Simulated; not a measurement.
# F6PdK2, PBE: a self-consistent calculation at fixed positions

Program: an electronic-structure code (development build), plane waves with its own PAW datasets. The cell is disordered. It was generated, and needn't be a real material.

## Input

Lengths are in Å, energies in eV and positions fractional. Keys for the starting density, mixing and convergence are left out.

```yaml
crystal:
  lattice:
    - [5.467246, -0.47064, -0.172506]
    - [-0.094933, 4.625462, -0.215316]
    - [0.643475, 0.185925, 5.323856]
  atoms:
    - { symbol: F, position: [0.310399, 0.229901, 0.933838] }
    - { symbol: F, position: [0.457962, 0.062501, 0.158738] }
    - { symbol: F, position: [0.08041, 0.639792, 0.547123] }
    - { symbol: F, position: [0.38209, 0.550389, 0.78425] }
    - { symbol: F, position: [0.080083, 0.580914, 0.857517] }
    - { symbol: F, position: [0.295491, 0.728984, 0.048892] }
    - { symbol: Pd, position: [0.119713, 0.242908, 0.315425] }
    - { symbol: K, position: [0.845401, 0.055668, 0.836684] }
    - { symbol: K, position: [0.645861, 0.578585, 0.348801] }
kpoints:
  mp_grid: { grid: [4, 4, 4], shift: [0.5, 0.5, 0.5] }
magnetization:
  spin_polarized: false
scf:
  occupations: { method: methfessel_paxton, width: 0.1706 }
  lower_state_search: "off"
hamiltonian:
  pseudopotentials: { kind: paw }
  xc: pbe
basis:
  ecutwfc: 420
```

## Result

- Free energy: -14882.4525 eV per cell, -1653.6058 eV per atom (its zero depends on the PAW datasets)
- Energy extrapolated to zero smearing: -14882.4502 eV per cell
- Valence electrons: 78
- k-points at the start of the run: 32
- Spin: not polarised

Electrons near each atom are the smooth valence density's integral over a sphere (radii in Å: F 0.96, Pd 1.40, K 1.40). The spheres may overlap, only waves up to 11 Å⁻¹ are summed, and the values aren't ionic charges.

| Atom | Electrons |
|---|---|
| F 1 | 6.61 |
| F 2 | 6.66 |
| F 3 | 6.62 |
| F 4 | 6.67 |
| F 5 | 6.67 |
| F 6 | 6.60 |
| Pd 7 | 17.02 |
| K 8 | 7.86 |
| K 9 | 7.86 |

Long-wave Fourier components of the smooth valence density, as its integral over the cell times exp(-iG·r), in electrons:

| h k l | d, Å | Re | Im |
|---|---|---|---|
| 1 0 0 | 5.441 | 7.12 | -23.6 |
| 0 0 1 | 5.346 | 8.16 | -5.44 |
| 0 1 0 | 4.606 | -8.65 | -6.38 |
| 1 0 1 | 3.985 | -12.4 | -5.05 |
| 1 -1 0 | 3.710 | 2.99 | 11.5 |
| 1 0 -1 | 3.662 | -6.83 | -10.1 |
| 0 1 -1 | 3.498 | 18.7 | 5.58 |
| 0 1 1 | 3.481 | -3.51 | -6.81 |
| 1 1 0 | 3.348 | -7.19 | 2.14 |
| 1 -1 1 | 3.140 | -9.72 | -5.22 |
| 1 -1 -1 | 2.964 | -2.81 | 7.43 |
| 1 1 1 | 2.901 | -19.3 | 19.3 |
| 1 1 -1 | 2.778 | 22.8 | -5.60 |
| 2 0 0 | 2.720 | 0.55 | -5.57 |

This state isn't known to be the ground state.
